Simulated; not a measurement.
# Na4Te2, r2SCAN: a self-consistent calculation at fixed positions

Program: an electronic-structure code (development build), plane waves with its own PAW datasets. The cell is strained, with displaced atoms. It was generated, and needn't be a real material.

## Input

Lengths are in Å, energies in eV and positions fractional. Keys for the starting density, mixing and convergence are left out.

```yaml
crystal:
  lattice:
    - [-3.681658, 0.052527, 3.650845]
    - [3.705807, -0.013901, 3.674993]
    - [-0.066428, 7.344756, 0.038626]
  atoms:
    - { symbol: Na, position: [0.00751, 0.542795, 0.221312] }
    - { symbol: Na, position: [0.556189, 0.008643, 0.797443] }
    - { symbol: Na, position: [0.001521, 0.44128, 0.768983] }
    - { symbol: Na, position: [0.490709, 0.007792, 0.264944] }
    - { symbol: Te, position: [0.953698, 0.96547, 0.026418] }
    - { symbol: Te, position: [0.494483, 0.510182, 0.484939] }
kpoints:
  mp_grid: { grid: [4, 4, 3], shift: [0.5, 0.5, 0.0] }
magnetization:
  spin_polarized: false
scf:
  occupations: { method: fermi_dirac }
  lower_state_search: "off"
hamiltonian:
  pseudopotentials: { kind: paw }
  xc: r2scan
basis:
  ecutwfc: 500
```

## Result

- Free energy: -19950.0417 eV per cell, -3325.0069 eV per atom (its zero depends on the PAW datasets)
- Energy extrapolated to zero smearing: -19950.0417 eV per cell
- Valence electrons: 68
- k-points at the start of the run: 24
- Spin: not polarised

Electrons near each atom are the smooth valence density's integral over a sphere (radii in Å: Na 1.40, Te 1.40). The spheres may overlap, only waves up to 11 Å⁻¹ are summed, and the values aren't ionic charges.

| Atom | Electrons |
|---|---|
| Na 1 | 8.32 |
| Na 2 | 8.27 |
| Na 3 | 8.19 |
| Na 4 | 8.27 |
| Te 5 | 14.27 |
| Te 6 | 14.16 |

Long-wave Fourier components of the smooth valence density, as its integral over the cell times exp(-iG·r), in electrons:

| h k l | d, Å | Re | Im |
|---|---|---|---|
| 0 0 1 | 7.344 | 3.91 | -4.09 |
| 0 1 0 | 5.219 | 0.51 | 2.21 |
| 1 0 0 | 5.184 | -0.05 | 5.19 |
| 1 0 1 | 4.276 | 21.9 | 4.68 |
| 0 1 -1 | 4.264 | 18.1 | 2.73 |
| 0 1 1 | 4.244 | 28.3 | 0.83 |
| 1 0 -1 | 4.195 | 26.9 | 4.55 |
| 1 -1 0 | 3.693 | -5.39 | 4.33 |
| 0 0 2 | 3.672 | -5.16 | 2.99 |
| 1 1 0 | 3.663 | -6.42 | 7.54 |
| 1 -1 1 | 3.324 | -9.80 | -1.39 |
| 1 1 1 | 3.292 | -1.84 | 4.53 |
| 1 -1 -1 | 3.276 | 3.18 | 2.29 |
| 1 1 -1 | 3.264 | -7.07 | 7.60 |

This state isn't known to be the ground state.
